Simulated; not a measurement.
# Rb2YbLiF6, PBE +U: a self-consistent calculation at fixed positions

Program: an electronic-structure code (development build), plane waves with its own PAW datasets. The cell is a known structure type with other elements put in, at an estimated volume. It was generated, and needn't be a real material.

## Input

Lengths are in Å, energies in eV and positions fractional. Keys for the starting density, mixing and convergence are left out.

```yaml
crystal:
  lattice:
    - [0.0, 4.34331863, 4.34331863]
    - [4.34331863, 0.0, 4.34331863]
    - [4.34331863, 4.34331863, 0.0]
  atoms:
    - { symbol: Rb, position: [0.25, 0.25, 0.25] }
    - { symbol: Rb, position: [0.75, 0.75, 0.75] }
    - { symbol: Yb, position: [0.0, 0.0, 0.0] }
    - { symbol: Li, position: [0.5, 0.5, 0.5] }
    - { symbol: F, position: [0.765, 0.235, 0.235] }
    - { symbol: F, position: [0.235, 0.765, 0.235] }
    - { symbol: F, position: [0.235, 0.765, 0.765] }
    - { symbol: F, position: [0.765, 0.235, 0.765] }
    - { symbol: F, position: [0.235, 0.235, 0.765] }
    - { symbol: F, position: [0.765, 0.765, 0.235] }
kpoints:
  mp_grid: { grid: [4, 4, 4], shift: [0.0, 0.0, 0.0] }
magnetization:
  spin_polarized: true
scf:
  occupations: { method: fermi_dirac, width: 0.0848 }
hamiltonian:
  pseudopotentials: { kind: paw }
  xc: pbe
  hubbard:
    projectors: all-electron-ortho-atomic
    sites: [{ species: Yb, l: f, u: 5.77, j: 0.93 }]
basis:
  ecutwfc: 420
```

## Result

- Free energy: -25398.4804 eV per cell, -2539.8480 eV per atom (its zero depends on the PAW datasets)
- Energy extrapolated to zero smearing: -25398.4804 eV per cell
- Valence electrons: 87
- k-points at the start of the run: 36 (the crystal's symmetry wasn't imposed)
- Spin: collinear
- Total spin moment of the cell: about 1.0 μB

Electrons near each atom are the smooth valence density's integral over a sphere (radii in Å: Rb 1.40, Yb 1.40, Li 1.40, F 0.96). The spheres may overlap, only waves up to 11 Å⁻¹ are summed, and the values aren't ionic charges. The spin moments are the program's own, from other spheres that don't overlap.

| Atom | Electrons | Spin moment, μB |
|---|---|---|
| Rb 1 | 7.46 | 0.00 |
| Rb 2 | 7.46 | 0.00 |
| Yb 3 | 22.71 | 0.97 |
| Li 4 | 2.48 | 0.00 |
| F 5 | 6.74 | 0.00 |
| F 6 | 6.74 | 0.00 |
| F 7 | 6.74 | 0.00 |
| F 8 | 6.74 | 0.00 |
| F 9 | 6.74 | 0.00 |
| F 10 | 6.74 | 0.00 |

Eigenvalues of the Hubbard occupation matrices (spin up; spin down):

- Yb 3 4f: 1.00 1.00 1.00 1.00 1.00 1.00 1.00; 0.03 1.00 1.00 1.00 1.00 1.00 1.00

Long-wave Fourier components of the smooth valence density, as its integral over the cell times exp(-iG·r), in electrons:

| h k l | d, Å | Re | Im |
|---|---|---|---|
| 0 0 1 | 5.015 | 21.6 | 0.00 |
| 0 1 0 | 5.015 | 21.6 | 0.00 |
| 1 0 0 | 5.015 | 21.6 | 0.00 |
| 1 1 1 | 5.015 | 21.6 | 0.00 |
| 0 1 1 | 4.343 | 22.5 | 0.00 |
| 1 0 1 | 4.343 | 22.5 | 0.00 |
| 1 1 0 | 4.343 | 22.5 | 0.00 |
| 0 1 -1 | 3.071 | 16.1 | 0.00 |
| 1 0 -1 | 3.071 | 16.1 | 0.00 |
| 1 1 2 | 3.071 | 16.1 | 0.00 |
| 1 2 1 | 3.071 | 16.1 | 0.00 |
| 1 -1 0 | 3.071 | 16.1 | 0.00 |
| 2 1 1 | 3.071 | 16.1 | 0.00 |
| 1 1 -1 | 2.619 | 12.3 | 0.00 |

This state isn't known to be the ground state.
